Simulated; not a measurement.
# Pt2Si2Yb, r2SCAN: a self-consistent calculation at fixed positions

Program: an electronic-structure code (development build), plane waves with its own PAW datasets. The cell is a slab in vacuum. It was generated, and needn't be a real material.

## Input

Lengths are in Å, energies in eV and positions fractional. Keys for the starting density, mixing and convergence are left out.

```yaml
crystal:
  lattice:
    - [4.171943, 0.0, 0.0]
    - [-0.079212, 4.218334, 0.0]
    - [0.0, 0.0, 20.73792881]
  atoms:
    - { symbol: Pt, position: [0.795268, 0.281307, 0.409877] }
    - { symbol: Pt, position: [0.310605, 0.818372, 0.42475076] }
    - { symbol: Si, position: [0.809417, 0.749205, 0.590123] }
    - { symbol: Si, position: [0.861995, 0.811094, 0.48072069] }
    - { symbol: Yb, position: [0.323291, 0.361864, 0.53740801] }
kpoints:
  mp_grid: { grid: [4, 4, 1], shift: [0.0, 0.0, 0.0] }
magnetization:
  spin_polarized: false
scf:
  occupations: { method: fermi_dirac }
  lower_state_search: standard
hamiltonian:
  pseudopotentials: { kind: paw }
  xc: r2scan
efield:
  axis: 3
  dipole_correction: true
basis:
  ecutwfc: 500
```

## Result

- Free energy: -40157.5639 eV per cell, -8031.5128 eV per atom (its zero depends on the PAW datasets)
- Energy extrapolated to zero smearing: -40157.4745 eV per cell
- Valence electrons: 68
- k-points at the start of the run: 10
- Spin: not polarised

Electrons near each atom are the smooth valence density's integral over a sphere (radii in Å: Pt 1.40, Si 1.40, Yb 1.40). The spheres may overlap, only waves up to 11 Å⁻¹ are summed, and the values aren't ionic charges.

| Atom | Electrons |
|---|---|
| Pt 1 | 16.83 |
| Pt 2 | 17.05 |
| Si 3 | 3.17 |
| Si 4 | 3.89 |
| Yb 5 | 21.97 |

Long-wave Fourier components of the smooth valence density, as its integral over the cell times exp(-iG·r), in electrons:

| h k l | d, Å | Re | Im |
|---|---|---|---|
| 0 0 1 | 20.738 | -61.1 | -10.5 |
| 0 0 2 | 10.369 | 42.9 | 16.7 |
| 0 0 3 | 6.913 | -19.6 | -16.0 |
| 0 0 4 | 5.184 | -1.49 | 8.47 |
| 0 1 0 | 4.218 | -8.66 | -11.6 |
| 1 0 0 | 4.171 | -7.63 | -13.3 |
| 0 0 5 | 4.148 | 15.6 | 3.29 |
| 0 1 1 | 4.134 | 9.42 | 6.66 |
| 0 1 -1 | 4.134 | 7.58 | 14.9 |
| 1 0 1 | 4.089 | 11.9 | 12.2 |
| 1 0 -1 | 4.089 | 3.24 | 15.2 |
| 0 1 2 | 3.907 | -11.1 | -0.91 |
| 0 1 -2 | 3.907 | -4.99 | -16.4 |
| 1 0 2 | 3.870 | -15.0 | -11.7 |

This state isn't known to be the ground state.
